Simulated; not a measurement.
# Se7Be4Te, a composed functional: a self-consistent calculation at fixed positions

Program: an electronic-structure code (development build), plane waves with its own PAW datasets. The cell is a known structure type with other elements put in, at an estimated volume. It was generated, and needn't be a real material.

## Input

Lengths are in Å, energies in eV and positions fractional. Keys for the starting density, mixing and convergence are left out.

```yaml
crystal:
  lattice:
    - [0.0, 4.847256, 4.847256]
    - [4.847256, 0.0, 4.847256]
    - [4.847256, 4.847256, 0.0]
  atoms:
    - { symbol: Se, position: [0.75, 0.75, 0.75] }
    - { symbol: Se, position: [0.7468, 0.2532, 0.2532] }
    - { symbol: Se, position: [0.7468, 0.2532, 0.7468] }
    - { symbol: Se, position: [0.2532, 0.7468, 0.7468] }
    - { symbol: Se, position: [0.2532, 0.7468, 0.2532] }
    - { symbol: Se, position: [0.7468, 0.7468, 0.2532] }
    - { symbol: Se, position: [0.2532, 0.2532, 0.7468] }
    - { symbol: Be, position: [0.627, 0.627, 0.627] }
    - { symbol: Be, position: [0.119, 0.627, 0.627] }
    - { symbol: Be, position: [0.627, 0.627, 0.119] }
    - { symbol: Be, position: [0.627, 0.119, 0.627] }
    - { symbol: Te, position: [0.0, 0.0, 0.0] }
kpoints:
  mp_grid: { grid: [3, 3, 3], shift: [0.0, 0.0, 0.0] }
magnetization:
  spin_polarized: false
scf:
  occupations: { method: fermi_dirac }
  lower_state_search: "off"
hamiltonian:
  pseudopotentials: { kind: paw }
  xc: { exchange: r2scan, correlation: pbesol }
basis:
  ecutwfc: 500
```

## Result

- Free energy: -45769.8221 eV per cell, -3814.1518 eV per atom (its zero depends on the PAW datasets)
- Energy extrapolated to zero smearing: -45769.7640 eV per cell
- Valence electrons: 136
- k-points at the start of the run: 4
- Spin: not polarised

Electrons near each atom are the smooth valence density's integral over a sphere (radii in Å: Se 1.40, Be 1.31, Te 1.40). The spheres may overlap, only waves up to 11 Å⁻¹ are summed, and the values aren't ionic charges.

| Atom | Electrons |
|---|---|
| Se 1 | 15.62 |
| Se 2 | 15.41 |
| Se 3 | 15.41 |
| Se 4 | 15.41 |
| Se 5 | 15.41 |
| Se 6 | 15.41 |
| Se 7 | 15.41 |
| Be 8 | 2.76 |
| Be 9 | 2.76 |
| Be 10 | 2.76 |
| Be 11 | 2.76 |
| Te 12 | 14.50 |

Long-wave Fourier components of the smooth valence density, as its integral over the cell times exp(-iG·r), in electrons:

| h k l | d, Å | Re | Im |
|---|---|---|---|
| 0 0 1 | 5.597 | 9.60 | 16.0 |
| 0 1 0 | 5.597 | 9.60 | 16.0 |
| 1 0 0 | 5.597 | 9.60 | 16.0 |
| 1 1 1 | 5.597 | 9.60 | -16.0 |
| 0 1 1 | 4.847 | 25.7 | 0.00 |
| 1 0 1 | 4.847 | 25.7 | 0.00 |
| 1 1 0 | 4.847 | 25.7 | 0.00 |
| 0 1 -1 | 3.428 | -1.66 | 0.00 |
| 1 0 -1 | 3.428 | -1.66 | 0.00 |
| 1 1 2 | 3.428 | -1.66 | 0.00 |
| 1 2 1 | 3.428 | -1.66 | 0.00 |
| 1 -1 0 | 3.428 | -1.66 | 0.00 |
| 2 1 1 | 3.428 | -1.66 | 0.00 |
| 0 1 2 | 2.923 | 10.4 | -10.1 |

This state isn't known to be the ground state.
